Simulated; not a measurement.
# Mg2S2Cd, r2SCAN: a self-consistent calculation at fixed positions

Program: an electronic-structure code (development build), plane waves with its own PAW datasets. The cell is a crystal's, with a point defect. It was generated, and needn't be a real material.

## Input

Lengths are in Å, energies in eV and positions fractional. Keys for the starting density, mixing and convergence are left out.

```yaml
crystal:
  lattice:
    - [-2.822439, 5.987894, 2.824294]
    - [2.877175, -0.016086, 2.911202]
    - [2.850573, 3.002756, 0.010516]
  atoms:
    - { symbol: Mg, position: [0.980757, 0.988699, 0.044194] }
    - { symbol: Mg, position: [0.523221, 0.516141, 0.016734] }
    - { symbol: S, position: [0.26755, 0.760833, 0.464304] }
    - { symbol: S, position: [0.761674, 0.296981, 0.438123] }
    - { symbol: Cd, position: [0.465658, 0.101074, 0.746021] }
kpoints:
  mp_grid: { grid: [3, 5, 5], shift: [0.0, 0.0, 0.5] }
magnetization:
  spin_polarized: false
scf:
  occupations: { method: fermi_dirac }
  lower_state_search: "off"
hamiltonian:
  pseudopotentials: { kind: paw }
  xc: r2scan
basis:
  ecutwfc: 500
```

## Result

- Free energy: -13930.6529 eV per cell, -2786.1306 eV per atom (its zero depends on the PAW datasets)
- Energy extrapolated to zero smearing: -13930.6206 eV per cell
- Valence electrons: 52
- k-points at the start of the run: 38
- Spin: not polarised

Electrons near each atom are the smooth valence density's integral over a sphere (radii in Å: Mg 1.40, S 1.32, Cd 1.40). The spheres may overlap, only waves up to 11 Å⁻¹ are summed, and the values aren't ionic charges.

| Atom | Electrons |
|---|---|
| Mg 1 | 8.72 |
| Mg 2 | 9.41 |
| S 3 | 5.32 |
| S 4 | 5.82 |
| Cd 5 | 19.59 |

Long-wave Fourier components of the smooth valence density, as its integral over the cell times exp(-iG·r), in electrons:

| h k l | d, Å | Re | Im |
|---|---|---|---|
| 1 0 0 | 6.652 | -18.0 | -1.56 |
| 1 0 1 | 3.594 | 4.33 | -13.8 |
| 0 1 0 | 3.515 | 11.1 | -7.29 |
| 0 1 1 | 3.471 | 8.50 | 12.1 |
| 1 -1 0 | 3.394 | -1.04 | -11.4 |
| 1 1 1 | 3.370 | 2.49 | -16.7 |
| 0 0 1 | 3.351 | 8.11 | 9.67 |
| 2 0 0 | 3.326 | 21.2 | 6.79 |
| 2 0 1 | 3.002 | 12.9 | 9.83 |
| 1 1 0 | 2.884 | 6.37 | 3.56 |
| 1 -1 -1 | 2.850 | 8.65 | 10.4 |
| 2 -1 0 | 2.693 | 6.68 | 13.1 |
| 2 1 1 | 2.689 | 3.03 | 15.5 |
| 1 0 -1 | 2.618 | -3.09 | 14.9 |

This state isn't known to be the ground state.
